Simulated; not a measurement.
# Dy2Cl4, r2SCAN +U: a self-consistent calculation at fixed positions

Program: an electronic-structure code (development build), plane waves with its own PAW datasets. The cell is a known structure type with other elements put in, at an estimated volume. It was generated, and needn't be a real material.

## Input

Lengths are in Å, energies in eV and positions fractional. Keys for the starting density, mixing and convergence are left out.

```yaml
crystal:
  lattice:
    - [3.34075676, 3.34075676, 0.0]
    - [-3.34075676, 3.34075676, 0.0]
    - [0.0, 0.0, 6.68151352]
  symmetry: { detect: false, time_reversal: true }
  atoms:
    - { symbol: Dy, position: [0.0, 0.0, 0.0], spin: 4.0 }
    - { symbol: Dy, position: [0.5, 0.5, 0.5], spin: -4.0 }
    - { symbol: Cl, position: [0.5, 0.0, 0.25] }
    - { symbol: Cl, position: [0.0, 0.5, 0.75] }
    - { symbol: Cl, position: [0.5, 0.0, 0.75] }
    - { symbol: Cl, position: [0.0, 0.5, 0.25] }
kpoints:
  mp_grid: { grid: [4, 4, 3], shift: [0.0, 0.0, 0.0] }
magnetization:
  spin_polarized: true
scf:
  occupations: { method: gaussian, width: 0.0191 }
hamiltonian:
  pseudopotentials: { kind: paw }
  xc: r2scan
  hubbard:
    projectors: all-electron-ortho-atomic
    sites: [{ species: Dy, l: f, u_eff: 6.68 }]
basis:
  ecutwfc: 500
```

## Result

- Free energy: -25585.1181 eV per cell, -4264.1864 eV per atom (its zero depends on the PAW datasets)
- Energy extrapolated to zero smearing: -25585.1181 eV per cell
- Valence electrons: 68
- k-points at the start of the run: 26
- Spin: collinear
- Total spin moment of the cell: about 0.0 μB

Electrons near each atom are the smooth valence density's integral over a sphere (radii in Å: Dy 1.40, Cl 1.28). The spheres may overlap, only waves up to 11 Å⁻¹ are summed, and the values aren't ionic charges. The spin moments are the program's own, from other spheres that don't overlap.

| Atom | Electrons | Spin moment, μB |
|---|---|---|
| Dy 1 | 17.91 | 3.99 |
| Dy 2 | 17.92 | -3.99 |
| Cl 3 | 6.31 | 0.00 |
| Cl 4 | 6.31 | 0.00 |
| Cl 5 | 6.31 | 0.00 |
| Cl 6 | 6.31 | 0.00 |

Long-wave Fourier components of the smooth valence density, as the integral over the cell of the density times exp(-iG·r), in electrons:

| h k l | d, Å | Re | Im |
|---|---|---|---|
| 0 1 1 | 3.858 | 29.6 | 0.00 |
| 0 1 -1 | 3.858 | 29.6 | 0.00 |
| 1 0 1 | 3.858 | 29.6 | 0.00 |
| 1 0 -1 | 3.858 | 29.6 | 0.00 |
| 0 0 2 | 3.341 | 11.1 | 0.00 |
| 1 1 0 | 3.341 | 11.1 | 0.00 |
| 1 -1 0 | 3.341 | 11.1 | 0.00 |
| 0 2 0 | 2.362 | 30.4 | 0.00 |
| 1 1 2 | 2.362 | 30.4 | 0.00 |
| 1 1 -2 | 2.362 | 30.4 | 0.00 |
| 1 -1 2 | 2.362 | 30.4 | 0.00 |
| 1 -1 -2 | 2.362 | 30.4 | 0.00 |
| 2 0 0 | 2.362 | 30.4 | 0.00 |
| 0 1 3 | 2.015 | 17.9 | 0.00 |

This state isn't known to be the ground state. An open f shell has many self-consistent states, and a run often ends in a higher one.
